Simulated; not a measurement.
# HfPt, HSE06: a self-consistent calculation at fixed positions

Program: an electronic-structure code (development build), plane waves with its own PAW datasets. The cell matches entry 1522741 of the Crystallography Open Database, at 1.006 times its volume per atom.

## Input

Lengths are in Å, energies in eV and positions fractional. Keys for the starting density, mixing and convergence are left out.

```yaml
crystal:
  lattice:
    - [3.235909, 0.0, 0.0]
    - [0.0, 3.235909, 0.0]
    - [0.0, 0.0, 3.235909]
  atoms:
    - { symbol: Hf, position: [0.0, 0.0, 0.0] }
    - { symbol: Pt, position: [0.5, 0.5, 0.5] }
kpoints:
  mp_grid: { grid: [4, 4, 4], shift: [0, 0, 0] }
magnetization:
  spin_polarized: false
scf:
  occupations: { method: fermi_dirac, width: 0.0708 }
hamiltonian:
  pseudopotentials: { kind: paw }
  xc: hse06
basis:
  ecutwfc: 420
```

## Result

The hybrid ran on the mesh above. Its free energy and density were then corrected to a 6×6×6 mesh, by adding the change that a PBE run showed between the two meshes.

- Free energy: -28248.7551 eV per cell, -14124.3775 eV per atom (its zero depends on the PAW datasets)
- Valence electrons: 44
- k-points at the start of the run: 10
- Spin: not polarised

Electrons near each atom are the smooth valence density's integral over a sphere (radii in Å: Hf 1.40, Pt 1.40). The spheres may overlap, only waves up to 11 Å⁻¹ are summed, and the values aren't ionic charges.

| Atom | Electrons |
|---|---|
| Hf 1 | 24.08 |
| Pt 2 | 17.34 |

Long-wave Fourier components of the smooth valence density, as its integral over the cell times exp(-iG·r), in electrons:

| h k l | d, Å | Re | Im |
|---|---|---|---|
| 0 0 1 | 3.236 | 6.52 | 0.00 |
| 0 1 0 | 3.236 | 6.52 | 0.00 |
| 1 0 0 | 3.236 | 6.52 | 0.00 |
| 0 1 1 | 2.288 | 21.9 | 0.00 |
| 0 1 -1 | 2.288 | 21.9 | 0.00 |
| 1 0 1 | 2.288 | 21.9 | 0.00 |
| 1 0 -1 | 2.288 | 21.9 | 0.00 |
| 1 1 0 | 2.288 | 21.9 | 0.00 |
| 1 -1 0 | 2.288 | 21.9 | 0.00 |
| 1 1 1 | 1.868 | 5.68 | 0.00 |
| 1 1 -1 | 1.868 | 5.68 | 0.00 |
| 1 -1 1 | 1.868 | 5.68 | 0.00 |
| 1 -1 -1 | 1.868 | 5.68 | 0.00 |
| 0 0 2 | 1.618 | 13.0 | 0.00 |

This state isn't known to be the ground state.
